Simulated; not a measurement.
# BaTiO3, r2SCAN: a self-consistent calculation at fixed positions

Program: an electronic-structure code (development build), plane waves with its own PAW datasets. The cell matches entry 9014627 of the Crystallography Open Database, at 0.969 times its volume per atom.

## Input

Lengths are in Å, energies in eV and positions fractional. Keys for the starting density, mixing and convergence are left out.

```yaml
crystal:
  lattice:
    - [-3.9387636, 0.0, 0.0]
    - [0.0, -2.80569869, 2.81529674]
    - [0.0, 2.80569869, 2.81529674]
  atoms:
    - { symbol: Ba, position: [0.0, 0.0, 0.0] }
    - { symbol: Ti, position: [0.5, 0.5143, 0.5143] }
    - { symbol: O, position: [0.0, 0.489, 0.489] }
    - { symbol: O, position: [0.5, 0.99223, 0.50443] }
    - { symbol: O, position: [0.5, 0.50443, 0.99223] }
kpoints:
  mp_grid: { grid: [5, 5, 5], shift: [0.5, 0.0, 0.0] }
magnetization:
  spin_polarized: false
scf:
  occupations: { method: fermi_dirac }
  lower_state_search: "off"
hamiltonian:
  pseudopotentials: { kind: paw }
  xc: r2scan
basis:
  ecutwfc: 500
```

## Result

- Free energy: -10183.7685 eV per cell, -2036.7537 eV per atom (its zero depends on the PAW datasets)
- Energy extrapolated to zero smearing: -10183.7685 eV per cell
- Valence electrons: 40
- k-points at the start of the run: 27
- Spin: not polarised

Electrons near each atom are the smooth valence density's integral over a sphere (radii in Å: Ba 1.40, Ti 1.40, O 0.95). The spheres may overlap, only waves up to 11 Å⁻¹ are summed, and the values aren't ionic charges.

| Atom | Electrons |
|---|---|
| Ba 1 | 7.46 |
| Ti 2 | 11.87 |
| O 3 | 5.77 |
| O 4 | 5.77 |
| O 5 | 5.77 |

Long-wave Fourier components of the smooth valence density, as its integral over the cell times exp(-iG·r), in electrons:

| h k l | d, Å | Re | Im |
|---|---|---|---|
| 0 0 1 | 3.975 | -8.48 | 0.82 |
| 0 1 0 | 3.975 | -8.48 | 0.82 |
| 1 0 0 | 3.939 | -8.51 | 0.00 |
| 0 1 1 | 2.815 | 5.29 | -0.83 |
| 0 1 -1 | 2.806 | 5.43 | 0.00 |
| 1 0 1 | 2.798 | 5.37 | -1.26 |
| 1 0 -1 | 2.798 | 5.37 | 1.26 |
| 1 1 0 | 2.798 | 5.37 | -1.26 |
| 1 -1 0 | 2.798 | 5.37 | 1.26 |
| 1 1 1 | 2.290 | 7.07 | 1.68 |
| 1 -1 -1 | 2.290 | 7.07 | -1.68 |
| 1 1 -1 | 2.285 | 6.97 | 0.00 |
| 1 -1 1 | 2.285 | 6.97 | 0.00 |
| 0 0 2 | 1.987 | 14.6 | -0.28 |

This state isn't known to be the ground state.
